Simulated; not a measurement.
# Cd4Te2Ge10, r2SCAN: a self-consistent calculation at fixed positions

Program: an electronic-structure code (development build), plane waves with its own PAW datasets. The cell is a known structure type with other elements put in, at an estimated volume. It was generated, and needn't be a real material.

## Input

Lengths are in Å, energies in eV and positions fractional. Keys for the starting density, mixing and convergence are left out.

```yaml
crystal:
  lattice:
    - [0.0, 6.123117, 0.0]
    - [7.018438, -3.061559, 0.0]
    - [-2.535575, 3.061559, -6.696423]
  atoms:
    - { symbol: Cd, position: [0.293, 0.3966, 0.8174] }
    - { symbol: Cd, position: [0.2862, 0.8966, 0.3174] }
    - { symbol: Cd, position: [0.60829, 0.03743, 0.81365] }
    - { symbol: Cd, position: [0.61549, 0.53743, 0.31365] }
    - { symbol: Te, position: [0.9504, 0.7151, 0.8143] }
    - { symbol: Te, position: [0.9504, 0.2151, 0.3143] }
    - { symbol: Ge, position: [0.6899, 0.5059, 0.9485] }
    - { symbol: Ge, position: [0.8675, 0.0059, 0.4485] }
    - { symbol: Ge, position: [0.2527, 0.9067, 0.6845] }
    - { symbol: Ge, position: [0.9695, 0.4067, 0.1845] }
    - { symbol: Ge, position: [0.0897, 0.4762, 0.554] }
    - { symbol: Ge, position: [0.8325, 0.9762, 0.054] }
    - { symbol: Ge, position: [0.5915, 0.2369, 0.4457] }
    - { symbol: Ge, position: [0.1997, 0.7369, 0.9457] }
    - { symbol: Ge, position: [0.2958, 0.2092, 0.184] }
    - { symbol: Ge, position: [0.7294, 0.7092, 0.684] }
kpoints:
  mp_grid: { grid: [4, 3, 3], shift: [0.5, 0.0, 0.0] }
magnetization:
  spin_polarized: false
scf:
  occupations: { method: fermi_dirac, width: 0.0946 }
  lower_state_search: "off"
hamiltonian:
  pseudopotentials: { kind: paw }
  xc: r2scan
basis:
  ecutwfc: 500
```

## Result

- Free energy: -90041.8221 eV per cell, -5627.6139 eV per atom (its zero depends on the PAW datasets)
- Energy extrapolated to zero smearing: -90041.7223 eV per cell
- Valence electrons: 252
- k-points at the start of the run: 18
- Spin: not polarised

Electrons near each atom are the smooth valence density's integral over a sphere (radii in Å: Cd 1.40, Te 1.40, Ge 1.40). The spheres may overlap, only waves up to 11 Å⁻¹ are summed, and the values aren't ionic charges.

| Atom | Electrons |
|---|---|
| Cd 1 | 18.84 |
| Cd 2 | 18.84 |
| Cd 3 | 19.01 |
| Cd 4 | 19.01 |
| Te 5 | 16.51 |
| Te 6 | 16.51 |
| Ge 7 | 13.53 |
| Ge 8 | 13.53 |
| Ge 9 | 13.62 |
| Ge 10 | 13.62 |
| Ge 11 | 13.86 |
| Ge 12 | 13.86 |
| Ge 13 | 13.65 |
| Ge 14 | 13.65 |
| Ge 15 | 13.88 |
| Ge 16 | 13.89 |

Long-wave Fourier components of the smooth valence density, as its integral over the cell times exp(-iG·r), in electrons:

| h k l | d, Å | Re | Im |
|---|---|---|---|
| 0 1 -1 | 5.832 | 30.4 | 13.7 |
| 1 0 0 | 5.421 | 10.3 | 6.87 |
| 1 -1 1 | 5.421 | 10.3 | -6.87 |
| 1 0 1 | 4.875 | 3.62 | -10.9 |
| 1 -1 0 | 4.875 | -3.63 | -10.9 |
| 0 1 1 | 4.028 | -41.7 | 6.87 |
| 1 0 -1 | 3.764 | -1.99 | 5.08 |
| 1 -1 2 | 3.764 | 1.99 | 5.08 |
| 1 1 0 | 3.717 | -2.38 | 5.10 |
| 1 -2 1 | 3.717 | 2.37 | 5.09 |
| 0 0 2 | 3.348 | -32.8 | 39.2 |
| 1 1 -1 | 3.282 | 39.5 | 39.7 |
| 1 -2 2 | 3.282 | 39.5 | -39.7 |
| 0 2 0 | 3.282 | 24.7 | 16.0 |

This state isn't known to be the ground state.
